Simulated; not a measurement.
# Nd2Fe2Si4, r2SCAN: a self-consistent calculation at fixed positions

Program: an electronic-structure code (development build), plane waves with its own PAW datasets. The cell is strained, with displaced atoms. It was generated, and needn't be a real material.

## Input

Lengths are in Å, energies in eV and positions fractional. Keys for the starting density, mixing and convergence are left out.

```yaml
crystal:
  lattice:
    - [4.085417, 0.063855, 0.068263]
    - [1.910232, -8.647681, 0.102427]
    - [-0.066989, 0.032304, -3.920929]
  atoms:
    - { symbol: Nd, position: [0.106202, 0.791278, 0.737819] }
    - { symbol: Nd, position: [0.902318, 0.213223, 0.259401] }
    - { symbol: Fe, position: [0.747977, 0.50039, 0.753105] }
    - { symbol: Fe, position: [0.245512, 0.498601, 0.24576] }
    - { symbol: Si, position: [0.468785, 0.074445, 0.750253] }
    - { symbol: Si, position: [0.540409, 0.927742, 0.233595] }
    - { symbol: Si, position: [0.322016, 0.360849, 0.749492] }
    - { symbol: Si, position: [0.673091, 0.638743, 0.259391] }
kpoints:
  mp_grid: { grid: [5, 2, 5], shift: [0.5, 0.5, 0.0] }
magnetization:
  spin_polarized: false
scf:
  occupations: { method: fermi_dirac }
  lower_state_search: standard
hamiltonian:
  pseudopotentials: { kind: paw }
  xc: r2scan
basis:
  ecutwfc: 500
```

## Result

- Free energy: -26217.1384 eV per cell, -3277.1423 eV per atom (its zero depends on the PAW datasets)
- Energy extrapolated to zero smearing: -26216.7561 eV per cell
- Valence electrons: 76
- k-points at the start of the run: 25
- Spin: not polarised

Electrons near each atom are the smooth valence density's integral over a sphere (radii in Å: Nd 1.40, Fe 1.40, Si 1.40). The spheres may overlap, only waves up to 11 Å⁻¹ are summed, and the values aren't ionic charges.

| Atom | Electrons |
|---|---|
| Nd 1 | 11.56 |
| Nd 2 | 11.56 |
| Fe 3 | 16.02 |
| Fe 4 | 16.03 |
| Si 5 | 3.60 |
| Si 6 | 3.60 |
| Si 7 | 3.79 |
| Si 8 | 3.76 |

Long-wave Fourier components of the smooth valence density, as the integral over the cell of the density times exp(-iG·r), in electrons:

| h k l | d, Å | Re | Im |
|---|---|---|---|
| 0 1 0 | 8.675 | -22.8 | -0.23 |
| 0 2 0 | 4.338 | 12.5 | 0.61 |
| 1 0 0 | 4.002 | 8.73 | -0.29 |
| 1 1 0 | 3.946 | 7.89 | -0.46 |
| 0 0 1 | 3.919 | -0.49 | 0.01 |
| 0 1 -1 | 3.594 | 10.9 | -0.34 |
| 0 1 1 | 3.549 | -12.1 | 0.08 |
| 1 -1 0 | 3.385 | -5.20 | 0.17 |
| 1 2 0 | 3.287 | -5.15 | 0.49 |
| 0 2 -1 | 2.933 | 7.35 | -0.07 |
| 0 3 0 | 2.892 | -28.6 | 0.14 |
| 0 2 1 | 2.884 | -4.48 | 0.22 |
| 1 0 -1 | 2.842 | 12.3 | 0.63 |
| 1 1 -1 | 2.833 | -13.3 | -0.74 |

This state isn't known to be the ground state. Spin polarisation was switched off, and a magnetic state may lie much lower.
